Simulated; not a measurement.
# F8Na2Au2, r2SCAN: a self-consistent calculation at fixed positions

Program: an electronic-structure code (development build), plane waves with its own PAW datasets. The cell is disordered. It was generated, and needn't be a real material.

## Input

Lengths are in Å, energies in eV and positions fractional. Keys for the starting density, mixing and convergence are left out.

```yaml
crystal:
  lattice:
    - [4.518927, 0.808212, -0.250968]
    - [-3.247613, 5.770097, 1.459352]
    - [0.116983, -0.150558, 6.061305]
  atoms:
    - { symbol: F, position: [0.388307, 0.58946, 0.194688] }
    - { symbol: F, position: [0.84247, 0.553987, 0.047307] }
    - { symbol: F, position: [0.25246, 0.748142, 0.972763] }
    - { symbol: F, position: [0.554828, 0.022572, 0.322688] }
    - { symbol: F, position: [0.561762, 0.849995, 0.67785] }
    - { symbol: F, position: [0.329132, 0.043394, 0.996488] }
    - { symbol: F, position: [0.219087, 0.826286, 0.229543] }
    - { symbol: F, position: [0.496517, 0.740802, 0.417168] }
    - { symbol: Na, position: [0.978032, 0.692352, 0.616102] }
    - { symbol: Na, position: [0.143001, 0.202258, 0.345187] }
    - { symbol: Au, position: [0.786765, 0.893361, 0.034635] }
    - { symbol: Au, position: [0.662762, 0.212986, 0.689815] }
kpoints:
  mp_grid: { grid: [4, 3, 3], shift: [0.0, 0.5, 0.0] }
magnetization:
  spin_polarized: false
scf:
  occupations: { method: gaussian, width: 0.1899 }
  lower_state_search: "off"
hamiltonian:
  pseudopotentials: { kind: paw }
  xc: r2scan
basis:
  ecutwfc: 500
```

## Result

- Free energy: -35759.4647 eV per cell, -2979.9554 eV per atom (its zero depends on the PAW datasets)
- Energy extrapolated to zero smearing: -35759.3577 eV per cell
- Valence electrons: 112
- k-points at the start of the run: 19
- Spin: not polarised

Electrons near each atom are the smooth valence density's integral over a sphere (radii in Å: F 0.96, Na 1.40, Au 1.40). The spheres may overlap, only waves up to 11 Å⁻¹ are summed, and the values aren't ionic charges.

| Atom | Electrons |
|---|---|
| F 1 | 6.59 |
| F 2 | 6.58 |
| F 3 | 6.59 |
| F 4 | 6.63 |
| F 5 | 6.62 |
| F 6 | 6.63 |
| F 7 | 6.65 |
| F 8 | 6.57 |
| Na 9 | 8.18 |
| Na 10 | 8.16 |
| Au 11 | 17.52 |
| Au 12 | 17.59 |

Long-wave Fourier components of the smooth valence density, as the integral over the cell of the density times exp(-iG·r), in electrons:

| h k l | d, Å | Re | Im |
|---|---|---|---|
| 0 1 0 | 6.287 | 24.0 | 21.3 |
| 0 0 1 | 5.958 | 10.6 | -6.10 |
| 0 1 1 | 4.781 | 17.0 | 13.6 |
| 1 0 0 | 4.334 | -13.3 | 10.2 |
| 1 -1 0 | 4.295 | -16.6 | 3.45 |
| 0 1 -1 | 3.978 | -4.84 | 14.4 |
| 1 -1 -1 | 3.665 | -4.09 | 10.3 |
| 1 0 1 | 3.544 | -13.2 | -0.15 |
| 1 0 -1 | 3.467 | 26.1 | 1.91 |
| 1 -1 1 | 3.328 | 17.3 | -18.3 |
| 0 2 0 | 3.143 | -17.7 | -6.04 |
| 1 1 0 | 3.118 | -4.73 | 6.09 |
| 1 -2 0 | 3.075 | 6.65 | 4.82 |
| 0 2 1 | 3.016 | 20.1 | -3.84 |

This state isn't known to be the ground state.
